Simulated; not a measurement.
# Ca2Hg2In2, r2SCAN: a self-consistent calculation at fixed positions

Program: an electronic-structure code (development build), plane waves with its own PAW datasets. The cell is a known structure type with other elements put in, then strained and with its atoms displaced. It was generated, and needn't be a real material.

## Input

Lengths are in Å, energies in eV and positions fractional. Keys for the starting density, mixing and convergence are left out.

```yaml
crystal:
  lattice:
    - [4.750988, -0.033608, 0.005778]
    - [-2.4046, 4.173689, 0.004855]
    - [0.009468, 0.014652, 7.983803]
  atoms:
    - { symbol: Ca, position: [0.995781, 0.989839, 0.246923] }
    - { symbol: Ca, position: [0.019994, 0.014925, 0.76589] }
    - { symbol: Hg, position: [0.360453, 0.671005, 0.040222] }
    - { symbol: Hg, position: [0.68849, 0.353642, 0.557277] }
    - { symbol: In, position: [0.349419, 0.68453, 0.471913] }
    - { symbol: In, position: [0.649743, 0.317454, 0.996821] }
kpoints:
  mp_grid: { grid: [5, 4, 3], shift: [0.0, 0.5, 0.5] }
magnetization:
  spin_polarized: false
scf:
  occupations: { method: fermi_dirac }
  lower_state_search: "off"
hamiltonian:
  pseudopotentials: { kind: paw }
  xc: r2scan
basis:
  ecutwfc: 500
```

## Result

- Free energy: -42525.6775 eV per cell, -7087.6129 eV per atom (its zero depends on the PAW datasets)
- Energy extrapolated to zero smearing: -42525.6243 eV per cell
- Valence electrons: 86
- k-points at the start of the run: 30
- Spin: not polarised

Electrons near each atom are the smooth valence density's integral over a sphere (radii in Å: Ca 1.40, Hg 1.40, In 1.40). The spheres may overlap, only waves up to 11 Å⁻¹ are summed, and the values aren't ionic charges.

| Atom | Electrons |
|---|---|
| Ca 1 | 8.39 |
| Ca 2 | 8.36 |
| Hg 3 | 18.75 |
| Hg 4 | 18.69 |
| In 5 | 11.52 |
| In 6 | 11.59 |

Long-wave Fourier components of the smooth valence density, as its integral over the cell times exp(-iG·r), in electrons:

| h k l | d, Å | Re | Im |
|---|---|---|---|
| 0 0 1 | 7.984 | 1.83 | 0.01 |
| 0 1 0 | 4.157 | -10.6 | 1.14 |
| 1 -1 0 | 4.150 | -9.28 | 0.47 |
| 1 0 0 | 4.100 | -13.0 | 1.72 |
| 0 0 2 | 3.992 | 29.3 | -12.7 |
| 0 1 1 | 3.692 | 12.1 | 6.11 |
| 1 -1 1 | 3.683 | 11.8 | 8.89 |
| 1 -1 -1 | 3.682 | -6.73 | 10.0 |
| 0 1 -1 | 3.681 | -7.74 | 7.85 |
| 1 0 1 | 3.653 | -11.1 | -8.03 |
| 1 0 -1 | 3.641 | 4.71 | -10.2 |
| 0 1 2 | 2.885 | -30.0 | 9.16 |
| 1 -1 2 | 2.877 | -29.5 | 7.50 |
| 1 -1 -2 | 2.877 | -22.8 | -3.70 |

This state isn't known to be the ground state.
